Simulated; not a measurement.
# FeAg2Sn2, a composed functional: a self-consistent calculation at fixed positions

Program: an electronic-structure code (development build), plane waves with its own PAW datasets. The cell is a known structure type with other elements put in, at an estimated volume. It was generated, and needn't be a real material.

## Input

Lengths are in Å, energies in eV and positions fractional. Keys for the starting density, mixing and convergence are left out.

```yaml
crystal:
  lattice:
    - [0.0, 4.487153, 0.0]
    - [4.487153, 0.0, 0.0]
    - [2.243576, 2.243576, -5.294094]
  atoms:
    - { symbol: Fe, position: [0.0, 0.0, 0.0] }
    - { symbol: Ag, position: [0.75, 0.25, 0.5] }
    - { symbol: Ag, position: [0.25, 0.75, 0.5] }
    - { symbol: Sn, position: [0.376, 0.376, 0.248] }
    - { symbol: Sn, position: [0.624, 0.624, 0.752] }
kpoints:
  mp_grid: { grid: [4, 4, 4], shift: [0.0, 0.0, 0.5] }
magnetization:
  spin_polarized: false
scf:
  occupations: { method: fermi_dirac }
  lower_state_search: "off"
hamiltonian:
  pseudopotentials: { kind: paw }
  xc: { exchange: r2scan, correlation: pbe }
basis:
  ecutwfc: 500
```

## Result

- Free energy: -31762.7563 eV per cell, -6352.5513 eV per atom (its zero depends on the PAW datasets)
- Energy extrapolated to zero smearing: -31762.6557 eV per cell
- Valence electrons: 82
- k-points at the start of the run: 11
- Spin: not polarised

Electrons near each atom are the smooth valence density's integral over a sphere (radii in Å: Fe 1.40, Ag 1.40, Sn 1.40). The spheres may overlap, only waves up to 11 Å⁻¹ are summed, and the values aren't ionic charges.

| Atom | Electrons |
|---|---|
| Fe 1 | 14.86 |
| Ag 2 | 18.28 |
| Ag 3 | 18.28 |
| Sn 4 | 12.46 |
| Sn 5 | 12.46 |

Long-wave Fourier components of the smooth valence density, as its integral over the cell times exp(-iG·r), in electrons:

| h k l | d, Å | Re | Im |
|---|---|---|---|
| 0 0 1 | 5.294 | -18.4 | 0.00 |
| 0 1 1 | 4.131 | -1.33 | 0.00 |
| 1 0 1 | 4.131 | -1.33 | 0.00 |
| 0 1 0 | 4.131 | -1.33 | 0.00 |
| 1 0 0 | 4.131 | -1.33 | 0.00 |
| 1 1 1 | 3.173 | 2.54 | 0.00 |
| 1 -1 0 | 3.173 | 2.54 | 0.00 |
| 0 1 2 | 2.774 | 21.4 | 0.00 |
| 1 0 2 | 2.774 | 21.4 | 0.00 |
| 0 1 -1 | 2.774 | 21.4 | 0.00 |
| 1 0 -1 | 2.774 | 21.4 | 0.00 |
| 1 1 2 | 2.721 | 34.3 | 0.00 |
| 1 1 0 | 2.721 | 34.3 | 0.00 |
| 1 -1 1 | 2.721 | 34.3 | 0.00 |

This state isn't known to be the ground state.
